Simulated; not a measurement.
# In4O8Cd2, a composed functional: a self-consistent calculation at fixed positions

Program: an electronic-structure code (development build), plane waves with its own PAW datasets. The cell is a slab in vacuum. It was generated, and needn't be a real material.

## Input

Lengths are in Å, energies in eV and positions fractional. Keys for the starting density, mixing and convergence are left out.

```yaml
crystal:
  lattice:
    - [6.503338, 0.0, 0.0]
    - [3.172962, -5.683994, 0.0]
    - [0.0, 0.0, 16.997025]
  atoms:
    - { symbol: In, position: [0.317041, 0.362217, 0.283366] }
    - { symbol: In, position: [0.297103, 0.857343, 0.275569] }
    - { symbol: In, position: [0.816963, 0.367661, 0.287185] }
    - { symbol: In, position: [0.500569, 0.506413, 0.120934] }
    - { symbol: O, position: [0.680259, 0.648258, 0.206718] }
    - { symbol: O, position: [0.350111, 0.800308, 0.049849] }
    - { symbol: O, position: [0.189132, 0.645918, 0.201486] }
    - { symbol: O, position: [0.153976, 0.186365, 0.221692] }
    - { symbol: O, position: [0.665204, 0.190941, 0.206332] }
    - { symbol: O, position: [0.325666, 0.367004, 0.037674] }
    - { symbol: O, position: [0.837663, 0.844871, 0.03068] }
    - { symbol: O, position: [0.79134, 0.346209, 0.036159] }
    - { symbol: Cd, position: [0.829616, 0.818059, 0.161034] }
    - { symbol: Cd, position: [0.164588, 0.172298, 0.079504] }
kpoints:
  mp_grid: { grid: [3, 3, 1], shift: [0.0, 0.0, 0.0] }
magnetization:
  spin_polarized: false
scf:
  occupations: { method: gaussian, width: 0.0436 }
  lower_state_search: "off"
hamiltonian:
  pseudopotentials: { kind: paw }
  xc:
    exchange: { pbe: { weight: 1.0, kappa: 1.112, mu: 0.1542 } }
    correlation: lyp
basis:
  ecutwfc: 420
```

## Result

- Free energy: -43060.1339 eV per cell, -3075.7239 eV per atom (its zero depends on the PAW datasets)
- Energy extrapolated to zero smearing: -43060.1203 eV per cell
- Valence electrons: 140
- k-points at the start of the run: 5
- Spin: not polarised

Electrons near each atom are the smooth valence density's integral over a sphere (radii in Å: In 1.40, O 0.95, Cd 1.40). The spheres may overlap, only waves up to 11 Å⁻¹ are summed, and the values aren't ionic charges.

| Atom | Electrons |
|---|---|
| In 1 | 11.45 |
| In 2 | 11.43 |
| In 3 | 11.46 |
| In 4 | 11.54 |
| O 5 | 5.68 |
| O 6 | 5.41 |
| O 7 | 5.66 |
| O 8 | 5.63 |
| O 9 | 5.55 |
| O 10 | 5.34 |
| O 11 | 5.17 |
| O 12 | 5.33 |
| Cd 13 | 18.95 |
| Cd 14 | 18.68 |

Long-wave Fourier components of the smooth valence density, as its integral over the cell times exp(-iG·r), in electrons:

| h k l | d, Å | Re | Im |
|---|---|---|---|
| 0 0 1 | 16.997 | 58.7 | -101 |
| 0 0 2 | 8.498 | -29.7 | -52.6 |
| 0 1 0 | 5.684 | -7.43 | -7.05 |
| 1 0 0 | 5.678 | 1.95 | -9.10 |
| 0 0 3 | 5.666 | -3.79 | 0.48 |
| 1 1 0 | 5.611 | 0.27 | -9.23 |
| 0 1 1 | 5.391 | 0.29 | 6.01 |
| 0 1 -1 | 5.391 | 4.38 | -8.45 |
| 1 0 1 | 5.386 | -1.29 | -2.70 |
| 1 0 -1 | 5.386 | 7.93 | -2.16 |
| 1 1 1 | 5.328 | -8.71 | -3.34 |
| 1 1 -1 | 5.328 | 1.35 | -0.96 |
| 0 1 2 | 4.725 | 13.6 | -9.78 |
| 0 1 -2 | 4.725 | -0.18 | -1.93 |

This state isn't known to be the ground state.
